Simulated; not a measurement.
# PClBa2, PBE: a self-consistent calculation at fixed positions

Program: an electronic-structure code (development build), plane waves with its own PAW datasets. The cell matches entry 1541841 of the Crystallography Open Database, at 1.006 times its volume per atom.

## Input

Lengths are in Å, energies in eV and positions fractional. Keys for the starting density, mixing and convergence are left out.

```yaml
crystal:
  lattice:
    - [2.319879, 4.018144, 0.0]
    - [-2.319879, 4.018144, 0.0]
    - [-2.319879, 1.339378, 7.584315]
  atoms:
    - { symbol: P, position: [0.5, 0.0, 0.5] }
    - { symbol: Cl, position: [0.0, 0.0, 0.0] }
    - { symbol: Ba, position: [0.245, 0.51, 0.735] }
    - { symbol: Ba, position: [0.755, 0.49, 0.265] }
kpoints:
  mp_grid: { grid: [5, 5, 3], shift: [0.0, 0.5, 0.0] }
magnetization:
  spin_polarized: false
scf:
  occupations: { method: fermi_dirac }
  lower_state_search: "off"
hamiltonian:
  pseudopotentials: { kind: paw }
  xc: pbe
basis:
  ecutwfc: 420
```

## Result

- Free energy: -13741.0324 eV per cell, -3435.2581 eV per atom (its zero depends on the PAW datasets)
- Energy extrapolated to zero smearing: -13741.0315 eV per cell
- Valence electrons: 32
- k-points at the start of the run: 24
- Spin: not polarised

Electrons near each atom are the smooth valence density's integral over a sphere (radii in Å: P 1.39, Cl 1.28, Ba 1.40). The spheres may overlap, only waves up to 11 Å⁻¹ are summed, and the values aren't ionic charges.

| Atom | Electrons |
|---|---|
| P 1 | 4.39 |
| Cl 2 | 6.22 |
| Ba 3 | 7.36 |
| Ba 4 | 7.36 |

Long-wave Fourier components of the smooth valence density, as its integral over the cell times exp(-iG·r), in electrons:

| h k l | d, Å | Re | Im |
|---|---|---|---|
| 0 0 1 | 7.584 | 0.12 | 0.00 |
| 0 1 1 | 3.957 | 2.11 | 0.00 |
| 1 0 0 | 3.957 | 2.11 | 0.00 |
| 1 1 0 | 3.957 | 2.11 | 0.00 |
| 0 0 2 | 3.792 | -2.17 | 0.00 |
| 0 1 0 | 3.789 | -2.25 | 0.00 |
| 1 0 -1 | 3.789 | -2.25 | 0.00 |
| 1 1 1 | 3.789 | -2.25 | 0.00 |
| 0 1 2 | 3.282 | 14.2 | 0.00 |
| 1 0 1 | 3.282 | 14.2 | 0.00 |
| 1 1 -1 | 3.282 | 14.2 | 0.00 |
| 0 1 -1 | 3.012 | 2.78 | 0.00 |
| 1 0 -2 | 3.012 | 2.78 | 0.00 |
| 1 1 2 | 3.012 | 2.78 | 0.00 |

This state isn't known to be the ground state.
